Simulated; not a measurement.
# SnErPt, PBE: a self-consistent calculation at fixed positions

Program: an electronic-structure code (development build), plane waves with its own PAW datasets. The cell is a known structure type with other elements put in, at an estimated volume. It was generated, and needn't be a real material.

## Input

Lengths are in Å, energies in eV and positions fractional. Keys for the starting density, mixing and convergence are left out.

```yaml
crystal:
  lattice:
    - [0.0, 3.346762, 3.346762]
    - [3.346762, 0.0, 3.346762]
    - [3.346762, 3.346762, 0.0]
  atoms:
    - { symbol: Sn, position: [0.5, 0.5, 0.5] }
    - { symbol: Er, position: [0.0, 0.0, 0.0] }
    - { symbol: Pt, position: [0.25, 0.25, 0.25] }
kpoints:
  mp_grid: { grid: [5, 5, 5], shift: [0.0, 0.0, 0.0] }
magnetization:
  spin_polarized: false
scf:
  occupations: { method: fermi_dirac, width: 0.1201 }
  lower_state_search: "off"
hamiltonian:
  pseudopotentials: { kind: paw }
  xc: pbe
basis:
  ecutwfc: 420
```

## Result

- Free energy: -30636.1141 eV per cell, -10212.0380 eV per atom (its zero depends on the PAW datasets)
- Energy extrapolated to zero smearing: -30635.7262 eV per cell
- Valence electrons: 54
- k-points at the start of the run: 10
- Spin: not polarised

Electrons near each atom are the smooth valence density's integral over a sphere (radii in Å: Sn 1.40, Er 1.40, Pt 1.40). The spheres may overlap, only waves up to 11 Å⁻¹ are summed, and the values aren't ionic charges.

| Atom | Electrons |
|---|---|
| Sn 1 | 12.23 |
| Er 2 | 20.02 |
| Pt 3 | 17.03 |

Long-wave Fourier components of the smooth valence density, as the integral over the cell of the density times exp(-iG·r), in electrons:

| h k l | d, Å | Re | Im |
|---|---|---|---|
| 0 0 1 | 3.865 | 6.88 | -13.2 |
| 0 1 0 | 3.865 | 6.88 | -13.2 |
| 1 0 0 | 3.865 | 6.88 | -13.2 |
| 1 1 1 | 3.865 | 6.88 | 13.2 |
| 0 1 1 | 3.347 | 12.4 | 0.00 |
| 1 0 1 | 3.347 | 12.4 | 0.00 |
| 1 1 0 | 3.347 | 12.4 | 0.00 |
| 0 1 -1 | 2.366 | 26.8 | 0.00 |
| 1 0 -1 | 2.366 | 26.8 | 0.00 |
| 1 1 2 | 2.366 | 26.8 | 0.00 |
| 1 2 1 | 2.366 | 26.8 | 0.00 |
| 1 -1 0 | 2.366 | 26.8 | 0.00 |
| 2 1 1 | 2.366 | 26.8 | 0.00 |
| 0 1 2 | 2.018 | 5.10 | 6.37 |

This state isn't known to be the ground state. Spin polarisation was switched off, and a magnetic state may lie much lower.
